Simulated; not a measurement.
# Al4Tb2Ge2Ni, PBE: a self-consistent calculation at fixed positions

Program: an electronic-structure code (development build), plane waves with its own PAW datasets. The cell is disordered. It was generated, and needn't be a real material.

## Input

Lengths are in Å, energies in eV and positions fractional. Keys for the starting density, mixing and convergence are left out.

```yaml
crystal:
  lattice:
    - [6.12657, 0.453734, -1.013132]
    - [0.088307, 4.895749, -0.846353]
    - [-0.631024, 1.159152, 5.961907]
  atoms:
    - { symbol: Al, position: [0.121799, 0.071574, 0.084559] }
    - { symbol: Al, position: [0.226384, 0.506698, 0.249785] }
    - { symbol: Al, position: [0.632958, 0.473835, 0.713473] }
    - { symbol: Al, position: [0.389778, 0.322026, 0.94643] }
    - { symbol: Tb, position: [0.396764, 0.01178, 0.545666] }
    - { symbol: Tb, position: [0.869103, 0.844231, 0.379653] }
    - { symbol: Ge, position: [0.96628, 0.701015, 0.868804] }
    - { symbol: Ge, position: [0.00936, 0.265892, 0.691348] }
    - { symbol: Ni, position: [0.466124, 0.800986, 0.016082] }
kpoints:
  mp_grid: { grid: [3, 4, 3], shift: [0.5, 0.5, 0.0] }
magnetization:
  spin_polarized: false
scf:
  occupations: { method: fermi_dirac }
  lower_state_search: "off"
hamiltonian:
  pseudopotentials: { kind: paw }
  xc: pbe
basis:
  ecutwfc: 420
```

## Result

- Free energy: -36456.3314 eV per cell, -4050.7035 eV per atom (its zero depends on the PAW datasets)
- Energy extrapolated to zero smearing: -36455.5229 eV per cell
- Valence electrons: 96
- k-points at the start of the run: 18
- Spin: not polarised

Electrons near each atom are the smooth valence density's integral over a sphere (radii in Å: Al 1.40, Tb 1.40, Ge 1.40, Ni 1.38). The spheres may overlap, only waves up to 11 Å⁻¹ are summed, and the values aren't ionic charges.

| Atom | Electrons |
|---|---|
| Al 1 | 2.47 |
| Al 2 | 2.28 |
| Al 3 | 2.24 |
| Al 4 | 2.42 |
| Tb 5 | 17.02 |
| Tb 6 | 16.92 |
| Ge 7 | 13.15 |
| Ge 8 | 13.23 |
| Ni 9 | 17.53 |

Long-wave Fourier components of the smooth valence density, as its integral over the cell times exp(-iG·r), in electrons:

| h k l | d, Å | Re | Im |
|---|---|---|---|
| 1 0 0 | 5.986 | 5.38 | -2.83 |
| 0 0 1 | 5.910 | -3.80 | 12.2 |
| 0 1 0 | 4.929 | 21.6 | 23.9 |
| 1 0 -1 | 4.859 | -13.5 | -11.2 |
| 1 1 0 | 4.064 | -23.1 | -10.1 |
| 0 1 1 | 3.881 | -2.74 | 10.7 |
| 1 0 1 | 3.761 | -2.02 | 6.30 |
| 0 1 -1 | 3.696 | -26.9 | 22.3 |
| 1 -1 0 | 3.590 | -3.57 | 1.36 |
| 1 1 -1 | 3.571 | -4.94 | -0.88 |
| 1 -1 -1 | 3.359 | -8.14 | 21.9 |
| 1 1 1 | 3.163 | 19.1 | -12.0 |
| 2 0 0 | 2.993 | 32.7 | 30.6 |
| 2 0 -1 | 2.989 | 9.17 | -26.4 |

This state isn't known to be the ground state.
